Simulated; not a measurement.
# F6Rb2Th, PBE0: a self-consistent calculation at fixed positions

Program: an electronic-structure code (development build), plane waves with its own PAW datasets. The cell matches entry 2310863 of the Crystallography Open Database, at 1.017 times its volume per atom.

## Input

Lengths are in Å, energies in eV and positions fractional. Keys for the starting density, mixing and convergence are left out.

```yaml
crystal:
  lattice:
    - [3.444659, 5.966321, 0.0]
    - [-3.444659, 5.966321, 0.0]
    - [0.0, 0.0, 3.851984]
  atoms:
    - { symbol: F, position: [0.22, 0.78, 0.5] }
    - { symbol: F, position: [0.78, 0.0, 0.5] }
    - { symbol: F, position: [0.0, 0.22, 0.5] }
    - { symbol: Rb, position: [0.3333, 0.3334, 0.5] }
    - { symbol: Rb, position: [0.6667, 0.6666, 0.5] }
    - { symbol: F, position: [0.64, 0.36, 0.0] }
    - { symbol: F, position: [0.36, 0.0, 0.0] }
    - { symbol: F, position: [0.0, 0.64, 0.0] }
    - { symbol: Th, position: [0.0, 0.0, 0.0] }
kpoints:
  mp_grid: { grid: [2, 2, 3], shift: [0, 0, 0] }
magnetization:
  spin_polarized: false
scf:
  occupations: { method: fermi_dirac }
hamiltonian:
  pseudopotentials: { kind: paw }
  xc: pbe0
basis:
  ecutwfc: 420
```

## Result

The hybrid ran on the mesh above. Its free energy and density were then corrected to a 3×3×5 mesh, by adding the change that a PBE run showed between the two meshes.

- Free energy: -24636.9613 eV per cell, -2737.4401 eV per atom (its zero depends on the PAW datasets)
- Valence electrons: 72
- k-points at the start of the run: 6
- Spin: not polarised

Electrons near each atom are the smooth valence density's integral over a sphere (radii in Å: F 0.96, Rb 1.40, Th 1.40). The spheres may overlap, only waves up to 11 Å⁻¹ are summed, and the values aren't ionic charges.

| Atom | Electrons |
|---|---|
| F 1 | 6.76 |
| F 2 | 6.76 |
| F 3 | 6.76 |
| Rb 4 | 7.48 |
| Rb 5 | 7.48 |
| F 6 | 6.72 |
| F 7 | 6.72 |
| F 8 | 6.72 |
| Th 9 | 8.25 |

Long-wave Fourier components of the smooth valence density, as its integral over the cell times exp(-iG·r), in electrons:

| h k l | d, Å | Re | Im |
|---|---|---|---|
| 0 1 0 | 5.966 | 8.56 | 0.00 |
| 1 1 0 | 5.966 | 8.57 | 0.00 |
| 1 0 0 | 5.966 | 8.57 | 0.00 |
| 0 0 1 | 3.852 | -5.32 | 0.00 |
| 1 2 0 | 3.445 | 2.67 | -5.70 |
| 1 -1 0 | 3.445 | 2.67 | -5.70 |
| 2 1 0 | 3.445 | 2.67 | 5.70 |
| 0 1 1 | 3.236 | -0.59 | 0.00 |
| 0 1 -1 | 3.236 | -0.59 | 0.00 |
| 1 0 1 | 3.236 | -0.59 | 0.00 |
| 1 0 -1 | 3.236 | -0.59 | 0.00 |
| 1 1 1 | 3.236 | -0.59 | 0.00 |
| 1 1 -1 | 3.236 | -0.59 | 0.00 |
| 0 2 0 | 2.983 | -1.67 | 0.00 |

This state isn't known to be the ground state.
